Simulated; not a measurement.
# Ni4Cl12, r2SCAN: a self-consistent calculation at fixed positions

Program: an electronic-structure code (development build), plane waves with its own PAW datasets. The cell is a known structure type with other elements put in, at an estimated volume. It was generated, and needn't be a real material.

## Input

Lengths are in Å, energies in eV and positions fractional. Keys for the starting density, mixing and convergence are left out.

```yaml
crystal:
  lattice:
    - [6.088167, 0.0, 0.0]
    - [0.0, 10.542627, 0.0]
    - [0.0, 0.0, 5.497649]
  atoms:
    - { symbol: Ni, position: [0.255, 0.25, 0.0168] }
    - { symbol: Ni, position: [0.745, 0.75, 0.5168] }
    - { symbol: Ni, position: [0.255, 0.25, 0.4832] }
    - { symbol: Ni, position: [0.745, 0.75, 0.9832] }
    - { symbol: Cl, position: [0.4075, 0.402, 0.75] }
    - { symbol: Cl, position: [0.5925, 0.598, 0.25] }
    - { symbol: Cl, position: [0.4075, 0.098, 0.75] }
    - { symbol: Cl, position: [0.5925, 0.902, 0.25] }
    - { symbol: Cl, position: [0.0969, 0.4088, 0.25] }
    - { symbol: Cl, position: [0.9031, 0.5912, 0.75] }
    - { symbol: Cl, position: [0.0969, 0.0912, 0.25] }
    - { symbol: Cl, position: [0.9031, 0.9088, 0.75] }
    - { symbol: Cl, position: [0.5724, 0.25, 0.25] }
    - { symbol: Cl, position: [0.4276, 0.75, 0.75] }
    - { symbol: Cl, position: [0.9498, 0.25, 0.75] }
    - { symbol: Cl, position: [0.0502, 0.75, 0.25] }
kpoints:
  mp_grid: { grid: [3, 2, 4], shift: [0.0, 0.5, 0.0] }
magnetization:
  spin_polarized: false
scf:
  occupations: { method: fermi_dirac }
  lower_state_search: "off"
hamiltonian:
  pseudopotentials: { kind: paw }
  xc: r2scan
basis:
  ecutwfc: 500
```

## Result

- Free energy: -36392.9021 eV per cell, -2274.5564 eV per atom (its zero depends on the PAW datasets)
- Energy extrapolated to zero smearing: -36392.6090 eV per cell
- Valence electrons: 156
- k-points at the start of the run: 6
- Spin: not polarised

Electrons near each atom are the smooth valence density's integral over a sphere (radii in Å: Ni 1.38, Cl 1.28). The spheres may overlap, only waves up to 11 Å⁻¹ are summed, and the values aren't ionic charges.

| Atom | Electrons |
|---|---|
| Ni 1 | 17.63 |
| Ni 2 | 17.63 |
| Ni 3 | 17.63 |
| Ni 4 | 17.63 |
| Cl 5 | 6.14 |
| Cl 6 | 6.14 |
| Cl 7 | 6.14 |
| Cl 8 | 6.14 |
| Cl 9 | 6.16 |
| Cl 10 | 6.16 |
| Cl 11 | 6.16 |
| Cl 12 | 6.16 |
| Cl 13 | 6.16 |
| Cl 14 | 6.16 |
| Cl 15 | 6.14 |
| Cl 16 | 6.14 |

Long-wave Fourier components of the smooth valence density, as its integral over the cell times exp(-iG·r), in electrons:

| h k l | d, Å | Re | Im |
|---|---|---|---|
| 1 0 0 | 6.088 | -1.84 | 0.00 |
| 1 1 0 | 5.272 | -69.7 | 0.00 |
| 1 -1 0 | 5.272 | 69.7 | 0.00 |
| 0 2 0 | 5.271 | -69.9 | 0.00 |
| 0 1 1 | 4.875 | -5.88 | 0.00 |
| 0 1 -1 | 4.875 | 5.88 | 0.00 |
| 1 0 1 | 4.080 | -5.58 | 0.00 |
| 1 0 -1 | 4.080 | 5.58 | 0.00 |
| 1 2 0 | 3.985 | 2.52 | 0.00 |
| 1 -2 0 | 3.985 | 2.52 | 0.00 |
| 1 1 1 | 3.805 | 0.14 | 0.00 |
| 1 1 -1 | 3.805 | -0.14 | 0.00 |
| 1 -1 1 | 3.805 | -0.14 | 0.00 |
| 1 -1 -1 | 3.805 | 0.14 | 0.00 |

This state isn't known to be the ground state.
